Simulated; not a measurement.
# La2O2F2, r2SCAN: a self-consistent calculation at fixed positions

Program: an electronic-structure code (development build), plane waves with its own PAW datasets. The cell is strained, with displaced atoms. It was generated, and needn't be a real material.

## Input

Lengths are in Å, energies in eV and positions fractional. Keys for the starting density, mixing and convergence are left out.

```yaml
crystal:
  lattice:
    - [4.175137, -0.083319, 0.045673]
    - [-2.159725, 3.334956, -0.053609]
    - [-2.03566, 1.080327, 6.934762]
  atoms:
    - { symbol: La, position: [0.238032, 0.694166, 0.737953] }
    - { symbol: La, position: [0.728031, 0.18457, 0.290095] }
    - { symbol: O, position: [0.460419, 0.724753, 0.113956] }
    - { symbol: O, position: [0.646133, 0.387113, 0.880084] }
    - { symbol: F, position: [0.083178, 0.800918, 0.350159] }
    - { symbol: F, position: [0.890479, 0.110668, 0.64465] }
kpoints:
  mp_grid: { grid: [5, 6, 3], shift: [0.0, 0.5, 0.0] }
magnetization:
  spin_polarized: false
scf:
  occupations: { method: fermi_dirac, width: 0.0316 }
  lower_state_search: "off"
hamiltonian:
  pseudopotentials: { kind: paw }
  xc: r2scan
basis:
  ecutwfc: 500
```

## Result

- Free energy: -15295.0600 eV per cell, -2549.1767 eV per atom (its zero depends on the PAW datasets)
- Energy extrapolated to zero smearing: -15295.0600 eV per cell
- Valence electrons: 48
- k-points at the start of the run: 45
- Spin: not polarised

Electrons near each atom are the smooth valence density's integral over a sphere (radii in Å: La 1.40, O 0.95, F 0.96). The spheres may overlap, only waves up to 11 Å⁻¹ are summed, and the values aren't ionic charges.

| Atom | Electrons |
|---|---|
| La 1 | 8.28 |
| La 2 | 8.46 |
| O 3 | 5.66 |
| O 4 | 5.61 |
| F 5 | 6.84 |
| F 6 | 6.84 |

Long-wave Fourier components of the smooth valence density, as its integral over the cell times exp(-iG·r), in electrons:

| h k l | d, Å | Re | Im |
|---|---|---|---|
| 0 0 1 | 6.966 | -2.03 | 0.28 |
| 1 -1 -1 | 3.523 | 3.64 | -2.35 |
| 0 0 2 | 3.483 | -11.8 | 1.63 |
| 1 -1 0 | 3.426 | -10.4 | 2.68 |
| 1 0 0 | 3.417 | 1.44 | 3.56 |
| 1 0 -1 | 3.275 | -11.7 | -0.98 |
| 0 1 0 | 3.259 | 2.02 | 3.54 |
| 0 1 1 | 3.123 | -2.75 | -2.12 |
| 1 -1 -2 | 2.922 | -11.9 | 1.85 |
| 1 0 1 | 2.896 | -11.1 | 1.85 |
| 0 1 -1 | 2.806 | -11.7 | 3.51 |
| 1 -1 1 | 2.762 | -1.54 | 1.24 |
| 1 0 -2 | 2.654 | -1.81 | -1.17 |
| 0 1 2 | 2.564 | -0.84 | -4.59 |

This state isn't known to be the ground state.
